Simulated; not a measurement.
# O8La4AuLi, r2SCAN: a self-consistent calculation at fixed positions

Program: an electronic-structure code (development build), plane waves with its own PAW datasets. The cell is strained, with displaced atoms. It was generated, and needn't be a real material.

## Input

Lengths are in Å, energies in eV and positions fractional. Keys for the starting density, mixing and convergence are left out.

```yaml
crystal:
  lattice:
    - [-5.8041, -0.061495, 0.155731]
    - [-0.06143, -6.041817, -0.102908]
    - [-0.13757, 3.132229, 6.385025]
  atoms:
    - { symbol: O, position: [0.750816, 0.756237, 0.009044] }
    - { symbol: O, position: [0.24856, 0.237075, 0.001328] }
    - { symbol: O, position: [0.726526, 0.254649, 0.014843] }
    - { symbol: O, position: [0.251111, 0.758669, 0.002587] }
    - { symbol: La, position: [0.016687, 0.146982, 0.299698] }
    - { symbol: La, position: [0.00363, 0.828772, 0.705687] }
    - { symbol: La, position: [0.515743, 0.3649, 0.705671] }
    - { symbol: La, position: [0.513119, 0.655235, 0.309634] }
    - { symbol: Au, position: [0.511685, 0.979937, 0.978207] }
    - { symbol: O, position: [0.774654, 0.00111, 0.5074] }
    - { symbol: O, position: [0.229824, 0.510513, 0.512341] }
    - { symbol: O, position: [0.228821, 0.001657, 0.499189] }
    - { symbol: O, position: [0.730112, 0.501729, 0.496645] }
    - { symbol: Li, position: [0.011926, 0.506287, 0.001488] }
kpoints:
  mp_grid: { grid: [3, 4, 3], shift: [0.5, 0.0, 0.0] }
magnetization:
  spin_polarized: false
scf:
  occupations: { method: fermi_dirac }
  lower_state_search: "off"
hamiltonian:
  pseudopotentials: { kind: paw }
  xc: r2scan
basis:
  ecutwfc: 500
```

## Result

- Free energy: -42995.4701 eV per cell, -3071.1050 eV per atom (its zero depends on the PAW datasets)
- Energy extrapolated to zero smearing: -42995.4699 eV per cell
- Valence electrons: 114
- k-points at the start of the run: 19
- Spin: not polarised

Electrons near each atom are the smooth valence density's integral over a sphere (radii in Å: O 0.95, La 1.40, Au 1.40, Li 1.40). The spheres may overlap, only waves up to 11 Å⁻¹ are summed, and the values aren't ionic charges.

| Atom | Electrons |
|---|---|
| O 1 | 5.66 |
| O 2 | 5.60 |
| O 3 | 5.63 |
| O 4 | 5.64 |
| La 5 | 8.18 |
| La 6 | 8.26 |
| La 7 | 8.14 |
| La 8 | 8.16 |
| Au 9 | 18.10 |
| O 10 | 5.68 |
| O 11 | 5.74 |
| O 12 | 5.67 |
| O 13 | 5.73 |
| Li 14 | 2.85 |

Long-wave Fourier components of the smooth valence density, as the integral over the cell of the density times exp(-iG·r), in electrons:

| h k l | d, Å | Re | Im |
|---|---|---|---|
| 0 0 1 | 6.324 | 8.58 | 2.19 |
| 1 0 0 | 5.797 | -13.0 | 1.33 |
| 0 1 -1 | 5.526 | 16.1 | 0.68 |
| 0 1 0 | 5.375 | 13.3 | 3.66 |
| 1 0 1 | 4.393 | -14.2 | -1.26 |
| 1 0 -1 | 4.163 | -14.2 | 2.53 |
| 1 1 0 | 4.028 | -1.01 | -1.52 |
| 1 -1 1 | 4.006 | -4.27 | -1.78 |
| 1 1 -1 | 3.993 | -2.65 | 1.31 |
| 1 -1 0 | 3.860 | -0.81 | 0.35 |
| 0 1 -2 | 3.516 | 12.4 | -2.39 |
| 0 1 1 | 3.401 | 10.5 | 1.49 |
| 0 0 2 | 3.162 | 36.9 | 1.62 |
| 1 -1 2 | 3.050 | -26.7 | 0.69 |

This state isn't known to be the ground state.
